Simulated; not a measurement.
# V2Sb2Sr, r2SCAN: a self-consistent calculation at fixed positions

Program: an electronic-structure code (development build), plane waves with its own PAW datasets. The cell is a known structure type with other elements put in, at an estimated volume. It was generated, and needn't be a real material.

## Input

Lengths are in Å, energies in eV and positions fractional. Keys for the starting density, mixing and convergence are left out.

```yaml
crystal:
  lattice:
    - [4.681291, 0.0, 0.0]
    - [-2.340645, 4.054117, 0.0]
    - [0.0, 0.0, 7.798831]
  atoms:
    - { symbol: V, position: [0.3333, 0.6667, 0.6286] }
    - { symbol: V, position: [0.6667, 0.3333, 0.3714] }
    - { symbol: Sb, position: [0.3333, 0.6667, 0.2571] }
    - { symbol: Sb, position: [0.6667, 0.3333, 0.7429] }
    - { symbol: Sr, position: [0.0, 0.0, 0.0] }
kpoints:
  mp_grid: { grid: [5, 5, 3], shift: [0.0, 0.0, 0.0] }
magnetization:
  spin_polarized: false
scf:
  occupations: { method: fermi_dirac }
  lower_state_search: "off"
hamiltonian:
  pseudopotentials: { kind: paw }
  xc: r2scan
basis:
  ecutwfc: 500
```

## Result

- Free energy: -22387.4583 eV per cell, -4477.4917 eV per atom (its zero depends on the PAW datasets)
- Energy extrapolated to zero smearing: -22387.3510 eV per cell
- Valence electrons: 66
- k-points at the start of the run: 24
- Spin: not polarised

Electrons near each atom are the smooth valence density's integral over a sphere (radii in Å: V 1.40, Sb 1.40, Sr 1.40). The spheres may overlap, only waves up to 11 Å⁻¹ are summed, and the values aren't ionic charges.

| Atom | Electrons |
|---|---|
| V 1 | 11.69 |
| V 2 | 11.69 |
| Sb 3 | 13.24 |
| Sb 4 | 13.24 |
| Sr 5 | 8.00 |

Long-wave Fourier components of the smooth valence density, as its integral over the cell times exp(-iG·r), in electrons:

| h k l | d, Å | Re | Im |
|---|---|---|---|
| 0 0 1 | 7.799 | -9.24 | 0.00 |
| 0 1 0 | 4.054 | -14.7 | 0.00 |
| 1 0 0 | 4.054 | -14.7 | 0.00 |
| 1 -1 0 | 4.054 | -14.8 | 0.00 |
| 0 0 2 | 3.899 | -16.3 | 0.00 |
| 0 1 1 | 3.597 | 18.5 | 0.00 |
| 0 1 -1 | 3.597 | 6.33 | 0.00 |
| 1 0 1 | 3.597 | 6.33 | 0.00 |
| 1 0 -1 | 3.597 | 18.5 | 0.00 |
| 1 -1 1 | 3.597 | 18.5 | 0.00 |
| 1 -1 -1 | 3.597 | 6.34 | 0.00 |
| 0 1 2 | 2.810 | 25.3 | 0.00 |
| 0 1 -2 | 2.810 | 0.68 | 0.00 |
| 1 0 2 | 2.810 | 0.68 | 0.00 |

This state isn't known to be the ground state.
